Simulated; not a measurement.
# ReO6K2Ca, r2SCAN: a self-consistent calculation at fixed positions

Program: an electronic-structure code (development build), plane waves with its own PAW datasets. The cell is a known structure type with other elements put in, then strained and with its atoms displaced. It was generated, and needn't be a real material.

## Input

Lengths are in Å, energies in eV and positions fractional. Keys for the starting density, mixing and convergence are left out.

```yaml
crystal:
  lattice:
    - [0.038084, 4.247932, 4.061118]
    - [4.243935, -0.004756, 4.103957]
    - [4.220991, 4.267827, 0.018188]
  atoms:
    - { symbol: Re, position: [0.016132, 0.996409, 0.993231] }
    - { symbol: O, position: [0.774373, 0.225725, 0.240794] }
    - { symbol: O, position: [0.226169, 0.758358, 0.230058] }
    - { symbol: O, position: [0.21998, 0.759966, 0.777425] }
    - { symbol: O, position: [0.764037, 0.220571, 0.769662] }
    - { symbol: O, position: [0.24033, 0.219559, 0.766955] }
    - { symbol: O, position: [0.783848, 0.790825, 0.205858] }
    - { symbol: K, position: [0.245292, 0.235076, 0.254566] }
    - { symbol: K, position: [0.736243, 0.751751, 0.762699] }
    - { symbol: Ca, position: [0.510503, 0.483415, 0.493681] }
kpoints:
  mp_grid: { grid: [4, 4, 4], shift: [0.0, 0.0, 0.5] }
magnetization:
  spin_polarized: false
scf:
  occupations: { method: fermi_dirac, width: 0.0192 }
  lower_state_search: "off"
hamiltonian:
  pseudopotentials: { kind: paw }
  xc: r2scan
basis:
  ecutwfc: 500
```

## Result

- Free energy: -19203.3243 eV per cell, -1920.3324 eV per atom (its zero depends on the PAW datasets)
- Energy extrapolated to zero smearing: -19203.3183 eV per cell
- Valence electrons: 79
- k-points at the start of the run: 32
- Spin: not polarised

Electrons near each atom are the smooth valence density's integral over a sphere (radii in Å: Re 1.40, O 0.95, K 1.40, Ca 1.40). The spheres may overlap, only waves up to 11 Å⁻¹ are summed, and the values aren't ionic charges.

| Atom | Electrons |
|---|---|
| Re 1 | 14.77 |
| O 2 | 5.65 |
| O 3 | 5.68 |
| O 4 | 5.66 |
| O 5 | 5.61 |
| O 6 | 5.77 |
| O 7 | 5.77 |
| K 8 | 7.85 |
| K 9 | 7.85 |
| Ca 10 | 8.76 |

Long-wave Fourier components of the smooth valence density, as its integral over the cell times exp(-iG·r), in electrons:

| h k l | d, Å | Re | Im |
|---|---|---|---|
| 0 1 0 | 4.855 | 9.26 | -0.50 |
| 1 1 1 | 4.847 | 6.68 | -0.95 |
| 0 0 1 | 4.818 | 8.61 | 0.27 |
| 1 0 0 | 4.787 | 7.76 | -0.67 |
| 1 0 1 | 4.260 | 15.5 | -1.51 |
| 0 1 1 | 4.213 | 15.3 | 3.25 |
| 1 1 0 | 4.073 | 15.6 | 0.94 |
| 1 1 2 | 3.001 | 15.0 | 0.78 |
| 1 -1 0 | 2.990 | 14.9 | -1.63 |
| 0 1 -1 | 2.953 | 15.4 | 2.48 |
| 1 2 1 | 2.950 | 14.9 | 3.25 |
| 2 1 1 | 2.935 | 14.9 | -0.06 |
| 1 0 -1 | 2.907 | 14.9 | 0.38 |
| 1 -1 1 | 2.561 | 1.91 | 0.18 |

This state isn't known to be the ground state.
